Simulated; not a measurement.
# Nb2Cr4, PBE: a self-consistent calculation at fixed positions

Program: an electronic-structure code (development build), plane waves with its own PAW datasets. The cell matches entry 1524739 of the Crystallography Open Database, at 1.031 times its volume per atom.

## Input

Lengths are in Å, energies in eV and positions fractional. Keys for the starting density, mixing and convergence are left out.

```yaml
crystal:
  lattice:
    - [0.0, 3.522785, 3.522785]
    - [3.522785, 0.0, 3.522785]
    - [3.522785, 3.522785, 0.0]
  atoms:
    - { symbol: Nb, position: [0.0, 0.0, 0.0] }
    - { symbol: Nb, position: [0.25, 0.25, 0.25] }
    - { symbol: Cr, position: [0.625, 0.625, 0.625] }
    - { symbol: Cr, position: [0.125, 0.625, 0.625] }
    - { symbol: Cr, position: [0.625, 0.625, 0.125] }
    - { symbol: Cr, position: [0.625, 0.125, 0.625] }
kpoints:
  mp_grid: { grid: [5, 5, 5], shift: [0.0, 0.0, 0.0] }
magnetization:
  spin_polarized: false
scf:
  occupations: { method: methfessel_paxton, width: 0.0208 }
  lower_state_search: "off"
hamiltonian:
  pseudopotentials: { kind: paw }
  xc: pbe
basis:
  ecutwfc: 420
```

## Result

- Free energy: -22615.6817 eV per cell, -3769.2803 eV per atom (its zero depends on the PAW datasets)
- Energy extrapolated to zero smearing: -22615.6816 eV per cell
- Valence electrons: 82
- k-points at the start of the run: 10
- Spin: not polarised

Electrons near each atom are the smooth valence density's integral over a sphere (radii in Å: Nb 1.40, Cr 1.40). The spheres may overlap, only waves up to 11 Å⁻¹ are summed, and the values aren't ionic charges.

| Atom | Electrons |
|---|---|
| Nb 1 | 11.27 |
| Nb 2 | 11.27 |
| Cr 3 | 13.81 |
| Cr 4 | 13.81 |
| Cr 5 | 13.81 |
| Cr 6 | 13.81 |

Long-wave Fourier components of the smooth valence density, as its integral over the cell times exp(-iG·r), in electrons:

| h k l | d, Å | Re | Im |
|---|---|---|---|
| 0 1 0 | 4.068 | -6.79 | 6.79 |
| 1 0 0 | 4.068 | -6.79 | 6.79 |
| 0 0 1 | 4.068 | -6.79 | 6.79 |
| 1 1 1 | 4.068 | -6.79 | -6.79 |
| 1 -1 0 | 2.491 | 10.6 | 0.00 |
| 0 1 -1 | 2.491 | 10.6 | 0.00 |
| 1 0 -1 | 2.491 | 10.6 | 0.00 |
| 1 1 2 | 2.491 | 10.6 | 0.00 |
| 1 2 1 | 2.491 | 10.6 | 0.00 |
| 2 1 1 | 2.491 | 10.6 | 0.00 |
| 0 2 1 | 2.124 | 13.9 | 13.9 |
| 1 2 0 | 2.124 | 13.9 | 13.9 |
| 1 2 2 | 2.124 | 13.9 | -13.9 |
| 1 -1 1 | 2.124 | 13.9 | -13.9 |

This state isn't known to be the ground state.
